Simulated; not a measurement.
# K4Ga2As4, PBE: a self-consistent calculation at fixed positions

Program: an electronic-structure code (development build), plane waves with its own PAW datasets. The cell is a known structure type with other elements put in, at an estimated volume. It was generated, and needn't be a real material.

## Input

Lengths are in Å, energies in eV and positions fractional. Keys for the starting density, mixing and convergence are left out.

```yaml
crystal:
  lattice:
    - [0.0, 0.0, 6.632479]
    - [6.731743, -3.559336, 3.31624]
    - [6.731743, 3.559336, -3.31624]
  atoms:
    - { symbol: K, position: [0.337, 0.0186, 0.6926] }
    - { symbol: K, position: [0.663, 0.9814, 0.3074] }
    - { symbol: K, position: [0.163, 0.6926, 0.0186] }
    - { symbol: K, position: [0.837, 0.3074, 0.9814] }
    - { symbol: Ga, position: [0.25, 0.5, 0.5] }
    - { symbol: Ga, position: [0.75, 0.5, 0.5] }
    - { symbol: As, position: [0.3269, 0.7761, 0.4299] }
    - { symbol: As, position: [0.6731, 0.2239, 0.5701] }
    - { symbol: As, position: [0.1731, 0.4299, 0.7761] }
    - { symbol: As, position: [0.8269, 0.5701, 0.2239] }
kpoints:
  mp_grid: { grid: [4, 3, 3], shift: [0.5, 0.5, 0.5] }
magnetization:
  spin_polarized: false
scf:
  occupations: { method: fermi_dirac }
  lower_state_search: "off"
hamiltonian:
  pseudopotentials: { kind: paw }
  xc: pbe
basis:
  ecutwfc: 420
```

## Result

- Free energy: -33145.6309 eV per cell, -3314.5631 eV per atom (its zero depends on the PAW datasets)
- Energy extrapolated to zero smearing: -33145.4845 eV per cell
- Valence electrons: 122
- k-points at the start of the run: 12
- Spin: not polarised

Electrons near each atom are the smooth valence density's integral over a sphere (radii in Å: K 1.40, Ga 1.40, As 1.40). The spheres may overlap, only waves up to 11 Å⁻¹ are summed, and the values aren't ionic charges.

| Atom | Electrons |
|---|---|
| K 1 | 7.82 |
| K 2 | 7.82 |
| K 3 | 7.82 |
| K 4 | 7.82 |
| Ga 5 | 12.16 |
| Ga 6 | 12.16 |
| As 7 | 14.02 |
| As 8 | 14.02 |
| As 9 | 14.02 |
| As 10 | 14.02 |

Long-wave Fourier components of the smooth valence density, as its integral over the cell times exp(-iG·r), in electrons:

| h k l | d, Å | Re | Im |
|---|---|---|---|
| 0 1 1 | 6.732 | 31.4 | 0.00 |
| 0 0 1 | 6.293 | -34.0 | 0.00 |
| 0 1 0 | 6.293 | -34.0 | 0.00 |
| 1 0 -2 | 3.937 | -19.7 | 0.00 |
| 1 1 1 | 3.937 | -19.7 | 0.00 |
| 1 2 0 | 3.937 | 19.7 | 0.00 |
| 1 -1 -1 | 3.937 | 19.7 | 0.00 |
| 0 1 2 | 3.796 | -23.7 | 0.00 |
| 0 2 1 | 3.796 | -23.7 | 0.00 |
| 0 1 -1 | 3.559 | -16.4 | 0.00 |
| 0 2 2 | 3.366 | -37.1 | 0.00 |
| 2 1 -1 | 3.316 | 46.0 | 0.00 |
| 0 0 2 | 3.147 | 14.3 | 0.00 |
| 0 2 0 | 3.147 | 14.3 | 0.00 |

This state isn't known to be the ground state.
